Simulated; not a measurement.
# La4CuLiO8, a composed functional: a self-consistent calculation at fixed positions

Program: an electronic-structure code (development build), plane waves with its own PAW datasets. The cell is a slab in vacuum. It was generated, and needn't be a real material.

## Input

Lengths are in Å, energies in eV and positions fractional. Keys for the starting density, mixing and convergence are left out.

```yaml
crystal:
  lattice:
    - [5.245452, 0.0, 0.0]
    - [-0.018394, 6.963724, 0.0]
    - [0.0, 0.0, 15.79226]
  atoms:
    - { symbol: La, position: [0.005246, 0.30579, 0.051205] }
    - { symbol: La, position: [0.954724, 0.827608, 0.129259] }
    - { symbol: La, position: [0.48533, 0.488361, 0.201422] }
    - { symbol: La, position: [0.502796, 0.99978, 0.284634] }
    - { symbol: Cu, position: [0.985657, 0.253108, 0.241546] }
    - { symbol: Li, position: [0.524683, 0.066743, 0.100463] }
    - { symbol: O, position: [0.747275, 0.158711, 0.171276] }
    - { symbol: O, position: [0.228574, 0.019641, 0.015401] }
    - { symbol: O, position: [0.74774, 0.015528, 5.2e-05] }
    - { symbol: O, position: [0.239671, 0.180493, 0.165413] }
    - { symbol: O, position: [0.015285, 0.91749, 0.302948] }
    - { symbol: O, position: [0.007785, 0.527726, 0.180579] }
    - { symbol: O, position: [0.48903, 0.768385, 0.149264] }
    - { symbol: O, position: [0.500779, 0.395571, 0.026985] }
kpoints:
  mp_grid: { grid: [4, 3, 1], shift: [0.0, 0.0, 0.0] }
magnetization:
  spin_polarized: false
scf:
  occupations: { method: fermi_dirac }
  lower_state_search: "off"
hamiltonian:
  pseudopotentials: { kind: paw }
  xc: { exchange: { pbe: 0.29, b88: 0.71 }, correlation: pbesol }
basis:
  ecutwfc: 420
```

## Result

- Free energy: -36517.9281 eV per cell, -2608.4234 eV per atom (its zero depends on the PAW datasets)
- Energy extrapolated to zero smearing: -36517.8208 eV per cell
- Valence electrons: 114
- k-points at the start of the run: 7
- Spin: not polarised

Electrons near each atom are the smooth valence density's integral over a sphere (radii in Å: La 1.40, Cu 1.40, Li 1.40, O 0.95). The spheres may overlap, only waves up to 11 Å⁻¹ are summed, and the values aren't ionic charges.

| Atom | Electrons |
|---|---|
| La 1 | 8.24 |
| La 2 | 8.21 |
| La 3 | 8.37 |
| La 4 | 8.14 |
| Cu 5 | 19.25 |
| Li 6 | 4.16 |
| O 7 | 5.76 |
| O 8 | 5.40 |
| O 9 | 5.37 |
| O 10 | 5.70 |
| O 11 | 5.46 |
| O 12 | 5.66 |
| O 13 | 5.67 |
| O 14 | 5.40 |

Long-wave Fourier components of the smooth valence density, as the integral over the cell of the density times exp(-iG·r), in electrons:

| h k l | d, Å | Re | Im |
|---|---|---|---|
| 0 0 1 | 15.792 | 49.4 | -79.3 |
| 0 0 2 | 7.896 | -25.3 | -40.1 |
| 0 1 0 | 6.964 | 15.9 | -25.4 |
| 0 1 1 | 6.372 | -13.6 | -19.1 |
| 0 1 -1 | 6.372 | 20.9 | -3.29 |
| 0 0 3 | 5.264 | -7.86 | 13.1 |
| 1 0 0 | 5.245 | 15.5 | 2.07 |
| 0 1 2 | 5.223 | -4.53 | 13.4 |
| 0 1 -2 | 5.223 | 7.78 | 1.42 |
| 1 0 1 | 4.978 | 3.08 | -13.4 |
| 1 0 -1 | 4.978 | 0.82 | 15.6 |
| 1 0 2 | 4.369 | -11.6 | -3.39 |
| 1 0 -2 | 4.369 | -12.3 | 1.88 |
| 0 1 3 | 4.199 | 27.4 | -2.05 |

This state isn't known to be the ground state.
